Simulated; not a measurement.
# TlNaS2, a composed functional: a self-consistent calculation at fixed positions

Program: an electronic-structure code (development build), plane waves with its own PAW datasets. The cell is a known structure type with other elements put in, then strained and with its atoms displaced. It was generated, and needn't be a real material.

## Input

Lengths are in Å, energies in eV and positions fractional. Keys for the starting density, mixing and convergence are left out.

```yaml
crystal:
  lattice:
    - [4.101981, -0.06607, 0.064474]
    - [-2.108209, 3.425902, 0.064791]
    - [-1.962254, 1.351334, 6.862944]
  atoms:
    - { symbol: Tl, position: [0.451206, 0.475577, 0.5076] }
    - { symbol: Na, position: [0.0341, 0.99275, 0.013301] }
    - { symbol: S, position: [0.278162, 0.784398, 0.711421] }
    - { symbol: S, position: [0.785958, 0.189808, 0.291542] }
kpoints:
  mp_grid: { grid: [3, 3, 2], shift: [0, 0, 0] }
magnetization:
  spin_polarized: false
scf:
  occupations: { method: fermi_dirac, width: 0.0607 }
hamiltonian:
  pseudopotentials: { kind: paw }
  xc:
    exchange: pbe
    correlation: pbe
    exx: { coeff: 0.171, omega: 0.322 }
basis:
  ecutwfc: 420
```

## Result

The hybrid ran on the mesh above. Its free energy and density were then corrected to a 5×5×3 mesh, by adding the change that a PBE run showed between the two meshes.

- Free energy: -14739.7982 eV per cell, -3684.9495 eV per atom (its zero depends on the PAW datasets)
- Valence electrons: 34
- k-points at the start of the run: 10
- Spin: not polarised

Electrons near each atom are the smooth valence density's integral over a sphere (radii in Å: Tl 1.40, Na 1.40, S 1.32). The spheres may overlap, only waves up to 11 Å⁻¹ are summed, and the values aren't ionic charges.

| Atom | Electrons |
|---|---|
| Tl 1 | 11.26 |
| Na 2 | 8.18 |
| S 3 | 5.31 |
| S 4 | 5.30 |

Long-wave Fourier components of the smooth valence density, as its integral over the cell times exp(-iG·r), in electrons:

| h k l | d, Å | Re | Im |
|---|---|---|---|
| 0 0 1 | 6.852 | -5.59 | -0.14 |
| 1 -1 -1 | 3.510 | -1.35 | -2.62 |
| 1 0 0 | 3.439 | -0.47 | -3.80 |
| 0 0 2 | 3.426 | 8.94 | -1.80 |
| 1 -1 0 | 3.364 | 8.48 | 1.08 |
| 0 1 0 | 3.312 | 1.26 | -0.69 |
| 0 1 1 | 3.273 | 8.17 | 0.08 |
| 1 0 -1 | 3.220 | 8.01 | 2.80 |
| 1 0 1 | 2.945 | 17.6 | -1.24 |
| 1 -1 -2 | 2.929 | 17.8 | -0.23 |
| 0 1 -1 | 2.757 | 16.4 | 2.44 |
| 0 1 2 | 2.690 | 1.05 | -1.07 |
| 1 -1 1 | 2.690 | 2.15 | -3.47 |
| 1 0 -2 | 2.574 | 2.66 | -2.90 |

This state isn't known to be the ground state.
